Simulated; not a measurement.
# Sc2Ge2Au2, a composed functional: a self-consistent calculation at fixed positions

Program: an electronic-structure code (development build), plane waves with its own PAW datasets. The cell is disordered. It was generated, and needn't be a real material.

## Input

Lengths are in Å, energies in eV and positions fractional. Keys for the starting density, mixing and convergence are left out.

```yaml
crystal:
  lattice:
    - [5.493258, 0.314753, -0.216404]
    - [-0.098625, 4.977868, -0.928662]
    - [-0.337587, 0.526247, 4.351029]
  atoms:
    - { symbol: Sc, position: [0.298255, 0.39877, 0.120767] }
    - { symbol: Sc, position: [0.63852, 0.958242, 0.369611] }
    - { symbol: Ge, position: [0.110548, 0.883911, 0.279495] }
    - { symbol: Ge, position: [0.02641, 0.285554, 0.578054] }
    - { symbol: Au, position: [0.615839, 0.478264, 0.674095] }
    - { symbol: Au, position: [0.322119, 0.882693, 0.814101] }
kpoints:
  mp_grid: { grid: [4, 4, 4], shift: [0.5, 0.5, 0.5] }
magnetization:
  spin_polarized: false
scf:
  occupations: { method: fermi_dirac }
  lower_state_search: "off"
hamiltonian:
  pseudopotentials: { kind: paw }
  xc: { exchange: r2scan, correlation: pbe }
basis:
  ecutwfc: 500
```

## Result

- Free energy: -39210.4196 eV per cell, -6535.0699 eV per atom (its zero depends on the PAW datasets)
- Energy extrapolated to zero smearing: -39210.3659 eV per cell
- Valence electrons: 88
- k-points at the start of the run: 32
- Spin: not polarised

Electrons near each atom are the smooth valence density's integral over a sphere (radii in Å: Sc 1.40, Ge 1.40, Au 1.40). The spheres may overlap, only waves up to 11 Å⁻¹ are summed, and the values aren't ionic charges.

| Atom | Electrons |
|---|---|
| Sc 1 | 9.59 |
| Sc 2 | 9.51 |
| Ge 3 | 13.34 |
| Ge 4 | 13.19 |
| Au 5 | 17.99 |
| Au 6 | 18.15 |

Long-wave Fourier components of the smooth valence density, as the integral over the cell of the density times exp(-iG·r), in electrons:

| h k l | d, Å | Re | Im |
|---|---|---|---|
| 1 0 0 | 5.470 | -6.11 | -15.4 |
| 0 1 0 | 5.051 | 3.70 | 1.86 |
| 0 0 1 | 4.362 | -12.9 | 9.65 |
| 1 1 0 | 3.782 | 13.6 | -19.4 |
| 1 -1 0 | 3.644 | -0.06 | -4.38 |
| 1 0 -1 | 3.602 | -3.42 | -2.12 |
| 0 1 -1 | 3.401 | -1.96 | 20.0 |
| 1 0 1 | 3.247 | -9.87 | -25.5 |
| 0 1 1 | 3.211 | 5.31 | -4.41 |
| 1 1 -1 | 3.039 | -27.4 | 2.66 |
| 1 -1 -1 | 2.837 | -6.03 | 0.71 |
| 1 -1 1 | 2.757 | 2.01 | -11.4 |
| 2 0 0 | 2.735 | -0.72 | -16.5 |
| 1 1 1 | 2.705 | 25.2 | 12.4 |

This state isn't known to be the ground state.
